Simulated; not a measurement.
# CuZr2Sb3, a composed functional: a self-consistent calculation at fixed positions

Program: an electronic-structure code (development build), plane waves with its own PAW datasets. The cell is strained, with displaced atoms. It was generated, and needn't be a real material.

## Input

Lengths are in Å, energies in eV and positions fractional. Keys for the starting density, mixing and convergence are left out.

```yaml
crystal:
  lattice:
    - [3.778453, 0.096066, -0.025736]
    - [0.096066, 3.985446, -0.143664]
    - [-0.056804, -0.317089, 8.614884]
  atoms:
    - { symbol: Cu, position: [0.003667, 0.004069, 0.972571], spin: 1.0 }
    - { symbol: Zr, position: [0.062641, 0.492469, 0.746644] }
    - { symbol: Zr, position: [0.560519, 0.969531, 0.254067] }
    - { symbol: Sb, position: [0.503847, 0.480275, 0.000937] }
    - { symbol: Sb, position: [0.955308, 0.43738, 0.380669] }
    - { symbol: Sb, position: [0.400972, 0.012105, 0.589467] }
kpoints:
  mp_grid: { grid: [3, 3, 1], shift: [0, 0, 0] }
magnetization:
  spin_polarized: true
scf:
  occupations: { method: fermi_dirac, width: 0.0533 }
hamiltonian:
  pseudopotentials: { kind: paw }
  xc:
    exchange: hjs_pbesol
    correlation: pbesol
    exx: { coeff: 0.301, omega: 0.234 }
basis:
  ecutwfc: 420
```

## Result

The hybrid ran on the mesh above. Its free energy and density were then corrected to a 5×5×2 mesh, by adding the change that a PBEsol run showed between the two meshes.

- Free energy: -34215.2410 eV per cell, -5702.5402 eV per atom (its zero depends on the PAW datasets)
- Valence electrons: 88
- k-points at the start of the run: 5
- Spin: collinear
- Total spin moment of the cell: about 0.3 μB

Electrons near each atom are the smooth valence density's integral over a sphere (radii in Å: Cu 1.40, Zr 1.40, Sb 1.40). The spheres may overlap, only waves up to 11 Å⁻¹ are summed, and the values aren't ionic charges. The spin moments are the program's own, from other spheres that don't overlap.

| Atom | Electrons | Spin moment, μB |
|---|---|---|
| Cu 1 | 18.62 | 0.04 |
| Zr 2 | 10.11 | 0.07 |
| Zr 3 | 10.09 | 0.00 |
| Sb 4 | 13.35 | 0.01 |
| Sb 5 | 13.35 | 0.00 |
| Sb 6 | 13.31 | 0.00 |

Long-wave Fourier components of the smooth valence density, as its integral over the cell times exp(-iG·r), in electrons:

| h k l | d, Å | Re | Im |
|---|---|---|---|
| 0 0 1 | 8.598 | 9.51 | 1.01 |
| 0 0 2 | 4.299 | 16.2 | 6.66 |
| 0 1 0 | 3.974 | 6.05 | -5.68 |
| 1 0 0 | 3.775 | 6.88 | -3.43 |
| 0 1 -1 | 3.711 | 4.00 | 1.44 |
| 0 1 1 | 3.512 | 3.17 | 2.51 |
| 1 0 -1 | 3.470 | -5.07 | -1.77 |
| 1 0 1 | 3.443 | 15.4 | 7.24 |
| 0 1 -2 | 3.029 | 5.44 | 7.86 |
| 0 0 3 | 2.866 | 28.2 | 8.77 |
| 1 0 -2 | 2.852 | 9.55 | -20.8 |
| 1 0 2 | 2.821 | -4.34 | 16.7 |
| 0 1 2 | 2.818 | 10.9 | -12.4 |
| 1 1 0 | 2.806 | -1.58 | -6.55 |

This state isn't known to be the ground state.
